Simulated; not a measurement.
# Ru2Sb2, PBE +U: a self-consistent calculation at fixed positions

Program: an electronic-structure code (development build), plane waves with its own PAW datasets. The cell is a known structure type with other elements put in, at an estimated volume. It was generated, and needn't be a real material.

## Input

Lengths are in Å, energies in eV and positions fractional. Keys for the starting density, mixing and convergence are left out.

```yaml
crystal:
  lattice:
    - [5.73182701, 2.86591351, 2.86591351]
    - [2.86591351, 5.73182701, 2.86591351]
    - [2.86591351, 2.86591351, 5.73182701]
  atoms:
    - { symbol: Ru, position: [0.0, 0.0, 0.0], spin: 5.0 }
    - { symbol: Ru, position: [0.5, 0.5, 0.5], spin: 5.0 }
    - { symbol: Sb, position: [0.25, 0.25, 0.25] }
    - { symbol: Sb, position: [0.75, 0.75, 0.75] }
kpoints:
  mp_grid: { grid: [5, 5, 5], shift: [0.0, 0.0, 0.0] }
magnetization:
  spin_polarized: true
scf:
  occupations: { method: gaussian, width: 0.0133 }
hamiltonian:
  pseudopotentials: { kind: paw }
  xc: pbe
  hubbard:
    projectors: all-electron-ortho-atomic
    sites: [{ species: Ru, l: d, u_eff: 1.88 }]
basis:
  ecutwfc: 420
```

## Result

- Free energy: -24720.7031 eV per cell, -6180.1758 eV per atom (its zero depends on the PAW datasets)
- Energy extrapolated to zero smearing: -24720.7031 eV per cell
- Valence electrons: 62
- k-points at the start of the run: 63 (the crystal's symmetry wasn't imposed)
- Spin: collinear
- Total spin moment of the cell: about 2.4 μB

Electrons near each atom are the smooth valence density's integral over a sphere (radii in Å: Ru 1.40, Sb 1.40). The spheres may overlap, only waves up to 11 Å⁻¹ are summed, and the values aren't ionic charges. The spin moments are the program's own, from other spheres that don't overlap.

| Atom | Electrons | Spin moment, μB |
|---|---|---|
| Ru 1 | 14.87 | 1.18 |
| Ru 2 | 14.87 | 1.18 |
| Sb 3 | 13.05 | -0.05 |
| Sb 4 | 13.05 | -0.05 |

Long-wave Fourier components of the smooth valence density, as its integral over the cell times exp(-iG·r), in electrons:

| h k l | d, Å | Re | Im |
|---|---|---|---|
| 0 0 1 | 3.456 | 0.05 | 0.00 |
| 0 1 0 | 3.456 | 0.05 | 0.00 |
| 1 0 0 | 3.456 | 0.05 | 0.00 |
| 2 2 2 | 3.309 | 1.95 | 0.00 |
| 0 1 1 | 3.309 | 1.89 | 0.00 |
| 1 1 0 | 3.309 | 1.89 | 0.00 |
| 1 0 1 | 3.309 | 1.96 | 0.00 |
| 1 1 2 | 2.866 | 35.4 | 0.00 |
| 1 2 1 | 2.866 | 35.3 | 0.00 |
| 2 1 1 | 2.866 | 35.4 | 0.00 |
| 1 2 2 | 2.630 | -0.10 | 0.00 |
| 2 2 1 | 2.630 | -0.10 | 0.00 |
| 3 3 3 | 2.206 | -0.10 | 0.00 |
| 2 3 2 | 2.206 | -0.17 | 0.00 |

This state isn't known to be the ground state.
